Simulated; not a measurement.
# F6TiAg, r2SCAN: a self-consistent calculation at fixed positions

Program: an electronic-structure code (development build), plane waves with its own PAW datasets. The cell matches entry 1509334 of the Crystallography Open Database, at 0.975 times its volume per atom.

## Input

Lengths are in Å, energies in eV and positions fractional. Keys for the starting density, mixing and convergence are left out.

```yaml
crystal:
  lattice:
    - [5.116776, 0.0, 0.0]
    - [-2.439631, 4.498856, 0.0]
    - [-0.124726, -2.971925, 4.777076]
  atoms:
    - { symbol: F, position: [0.5802, 0.4397, 0.7236] }
    - { symbol: F, position: [0.4198, 0.5603, 0.2764] }
    - { symbol: Ti, position: [0.5, 0.0, 0.5] }
    - { symbol: F, position: [0.2685, 0.8775, 0.7277] }
    - { symbol: F, position: [0.7315, 0.1225, 0.2723] }
    - { symbol: F, position: [0.8632, 0.1258, 0.7329] }
    - { symbol: F, position: [0.1368, 0.8742, 0.2671] }
    - { symbol: Ag, position: [0.0, 0.0, 0.0] }
kpoints:
  mp_grid: { grid: [4, 5, 4], shift: [0.0, 0.5, 0.0] }
magnetization:
  spin_polarized: false
scf:
  occupations: { method: fermi_dirac }
  lower_state_search: "off"
hamiltonian:
  pseudopotentials: { kind: paw }
  xc: r2scan
basis:
  ecutwfc: 500
```

## Result

- Free energy: -14971.2970 eV per cell, -1871.4121 eV per atom (its zero depends on the PAW datasets)
- Energy extrapolated to zero smearing: -14971.2172 eV per cell
- Valence electrons: 73
- k-points at the start of the run: 42
- Spin: not polarised

Electrons near each atom are the smooth valence density's integral over a sphere (radii in Å: F 0.96, Ti 1.40, Ag 1.40). The spheres may overlap, only waves up to 11 Å⁻¹ are summed, and the values aren't ionic charges.

| Atom | Electrons |
|---|---|
| F 1 | 6.75 |
| F 2 | 6.75 |
| Ti 3 | 12.44 |
| F 4 | 6.74 |
| F 5 | 6.74 |
| F 6 | 6.74 |
| F 7 | 6.74 |
| Ag 8 | 17.87 |

Long-wave Fourier components of the smooth valence density, as the integral over the cell of the density times exp(-iG·r), in electrons:

| h k l | d, Å | Re | Im |
|---|---|---|---|
| 0 0 1 | 4.777 | 1.21 | 0.00 |
| 0 1 -1 | 4.285 | 1.28 | 0.00 |
| 1 0 0 | 4.285 | 2.06 | 0.00 |
| 1 -1 0 | 4.217 | 3.62 | 0.00 |
| 0 1 0 | 3.820 | 28.4 | 0.00 |
| 1 0 -1 | 3.819 | 26.6 | 0.00 |
| 1 -1 1 | 3.729 | 27.2 | 0.00 |
| 0 1 -2 | 2.795 | 14.2 | 0.00 |
| 1 0 1 | 2.795 | 16.9 | 0.00 |
| 1 -1 -1 | 2.793 | 14.4 | 0.00 |
| 1 1 -1 | 2.618 | 5.55 | 0.00 |
| 1 -2 1 | 2.558 | 3.44 | 0.00 |
| 2 -1 0 | 2.557 | 2.14 | 0.00 |
| 0 1 1 | 2.424 | 8.09 | 0.00 |

This state isn't known to be the ground state.
